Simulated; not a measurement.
# SmSe6C3H3, r2SCAN: a self-consistent calculation at fixed positions

Program: an electronic-structure code (development build), plane waves with its own PAW datasets. The cell is a known structure type with other elements put in, then strained and with its atoms displaced. It was generated, and needn't be a real material.

## Input

Lengths are in Å, energies in eV and positions fractional. Keys for the starting density, mixing and convergence are left out.

```yaml
crystal:
  lattice:
    - [6.466904, 3.770166, 1.628808]
    - [-6.487694, 3.765663, 1.720792]
    - [-0.014295, -7.525806, 1.652012]
  atoms:
    - { symbol: Sm, position: [0.84703, 0.832066, 0.847728] }
    - { symbol: Se, position: [0.952532, 0.583638, 0.965409] }
    - { symbol: Se, position: [0.946347, 0.969891, 0.571839] }
    - { symbol: Se, position: [0.568564, 0.953814, 0.945149] }
    - { symbol: Se, position: [0.256879, 0.499804, 0.24803] }
    - { symbol: Se, position: [0.269601, 0.27594, 0.527341] }
    - { symbol: Se, position: [0.483738, 0.244021, 0.240421] }
    - { symbol: C, position: [0.199481, 0.675554, 0.191437] }
    - { symbol: C, position: [0.243198, 0.229355, 0.679544] }
    - { symbol: C, position: [0.700049, 0.227069, 0.216613] }
    - { symbol: H, position: [0.496512, 0.001673, 0.476524] }
    - { symbol: H, position: [0.454303, 0.458615, 0.972888] }
    - { symbol: H, position: [0.002942, 0.455654, 0.483187] }
kpoints:
  mp_grid: { grid: [4, 4, 4], shift: [0.0, 0.0, 0.5] }
magnetization:
  spin_polarized: false
scf:
  occupations: { method: fermi_dirac, width: 0.0801 }
  lower_state_search: standard
hamiltonian:
  pseudopotentials: { kind: paw }
  xc: r2scan
basis:
  ecutwfc: 500
```

## Result

- Free energy: -41912.9635 eV per cell, -3224.0741 eV per atom (its zero depends on the PAW datasets)
- Energy extrapolated to zero smearing: -41912.8628 eV per cell
- Valence electrons: 127
- k-points at the start of the run: 32
- Spin: not polarised

Electrons near each atom are the smooth valence density's integral over a sphere (radii in Å: Sm 1.40, Se 1.40, C 1.06, H 0.66). The spheres may overlap, only waves up to 11 Å⁻¹ are summed, and the values aren't ionic charges.

| Atom | Electrons |
|---|---|
| Sm 1 | 13.70 |
| Se 2 | 16.18 |
| Se 3 | 15.47 |
| Se 4 | 15.83 |
| Se 5 | 15.45 |
| Se 6 | 16.19 |
| Se 7 | 15.41 |
| C 8 | 4.96 |
| C 9 | 5.11 |
| C 10 | 4.41 |
| H 11 | 0.54 |
| H 12 | 0.62 |
| H 13 | 0.59 |

Long-wave Fourier components of the smooth valence density, as its integral over the cell times exp(-iG·r), in electrons:

| h k l | d, Å | Re | Im |
|---|---|---|---|
| 1 0 -1 | 6.511 | 17.7 | 0.91 |
| 0 1 -1 | 6.507 | 15.6 | 1.96 |
| 1 -1 0 | 6.477 | 18.9 | 0.28 |
| 0 1 0 | 4.593 | 3.96 | -7.03 |
| 0 0 1 | 4.566 | 7.73 | -4.80 |
| 1 0 0 | 4.552 | 3.83 | -7.68 |
| 1 1 -2 | 3.764 | -22.9 | 3.01 |
| 1 -1 -1 | 3.755 | -33.8 | -22.1 |
| 1 1 -1 | 3.751 | -35.0 | 16.3 |
| 2 -1 -1 | 3.747 | -19.1 | -7.36 |
| 1 -2 1 | 3.744 | -24.5 | -1.85 |
| 1 -1 1 | 3.709 | -34.9 | 13.1 |
| 0 2 -1 | 3.260 | 23.5 | -11.9 |
| 1 -2 0 | 3.258 | 21.5 | 13.8 |

This state isn't known to be the ground state.
